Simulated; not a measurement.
# P10La2, r2SCAN: a self-consistent calculation at fixed positions

Program: an electronic-structure code (development build), plane waves with its own PAW datasets. The cell matches entry 1531299 of the Crystallography Open Database, at 1.017 times its volume per atom.

## Input

Lengths are in Å, energies in eV and positions fractional. Keys for the starting density, mixing and convergence are left out.

```yaml
crystal:
  lattice:
    - [4.912739, 0.0, 0.0]
    - [0.0, 9.727926, 0.0]
    - [-1.481867, 0.0, 5.409363]
  atoms:
    - { symbol: P, position: [0.2097, 0.25, 0.5715] }
    - { symbol: P, position: [0.7903, 0.75, 0.4285] }
    - { symbol: La, position: [0.45164, 0.25, 0.12384] }
    - { symbol: La, position: [0.54836, 0.75, 0.87616] }
    - { symbol: P, position: [0.7937, 0.042, 0.8909] }
    - { symbol: P, position: [0.2063, 0.542, 0.1091] }
    - { symbol: P, position: [0.2063, 0.958, 0.1091] }
    - { symbol: P, position: [0.7937, 0.458, 0.8909] }
    - { symbol: P, position: [0.8789, 0.0899, 0.5371] }
    - { symbol: P, position: [0.1211, 0.5899, 0.4629] }
    - { symbol: P, position: [0.1211, 0.9101, 0.4629] }
    - { symbol: P, position: [0.8789, 0.4101, 0.5371] }
kpoints:
  mp_grid: { grid: [4, 2, 4], shift: [0.0, 0.5, 0.5] }
magnetization:
  spin_polarized: false
scf:
  occupations: { method: fermi_dirac }
  lower_state_search: "off"
hamiltonian:
  pseudopotentials: { kind: paw }
  xc: r2scan
basis:
  ecutwfc: 500
```

## Result

- Free energy: -20129.3050 eV per cell, -1677.4421 eV per atom (its zero depends on the PAW datasets)
- Energy extrapolated to zero smearing: -20129.2919 eV per cell
- Valence electrons: 72
- k-points at the start of the run: 8
- Spin: not polarised

Electrons near each atom are the smooth valence density's integral over a sphere (radii in Å: P 1.39, La 1.40). The spheres may overlap, only waves up to 11 Å⁻¹ are summed, and the values aren't ionic charges.

| Atom | Electrons |
|---|---|
| P 1 | 4.72 |
| P 2 | 4.72 |
| La 3 | 8.14 |
| La 4 | 8.14 |
| P 5 | 4.71 |
| P 6 | 4.71 |
| P 7 | 4.71 |
| P 8 | 4.71 |
| P 9 | 4.85 |
| P 10 | 4.85 |
| P 11 | 4.85 |
| P 12 | 4.85 |

Long-wave Fourier components of the smooth valence density, as its integral over the cell times exp(-iG·r), in electrons:

| h k l | d, Å | Re | Im |
|---|---|---|---|
| 0 0 1 | 5.409 | 1.63 | 0.00 |
| 0 2 0 | 4.864 | -3.53 | 0.00 |
| 1 0 0 | 4.738 | 1.28 | 0.00 |
| 0 1 1 | 4.728 | -3.08 | 0.00 |
| 0 1 -1 | 4.728 | 3.08 | 0.00 |
| 1 1 0 | 4.260 | -2.16 | 0.00 |
| 1 -1 0 | 4.260 | 2.16 | 0.00 |
| 1 0 -1 | 4.149 | -6.13 | 0.00 |
| 1 1 -1 | 3.816 | -8.81 | 0.00 |
| 1 -1 -1 | 3.816 | 8.81 | 0.00 |
| 0 2 1 | 3.617 | -0.33 | 0.00 |
| 0 2 -1 | 3.617 | -0.33 | 0.00 |
| 1 2 0 | 3.394 | 12.7 | 0.00 |
| 1 -2 0 | 3.394 | 12.7 | 0.00 |

This state isn't known to be the ground state.
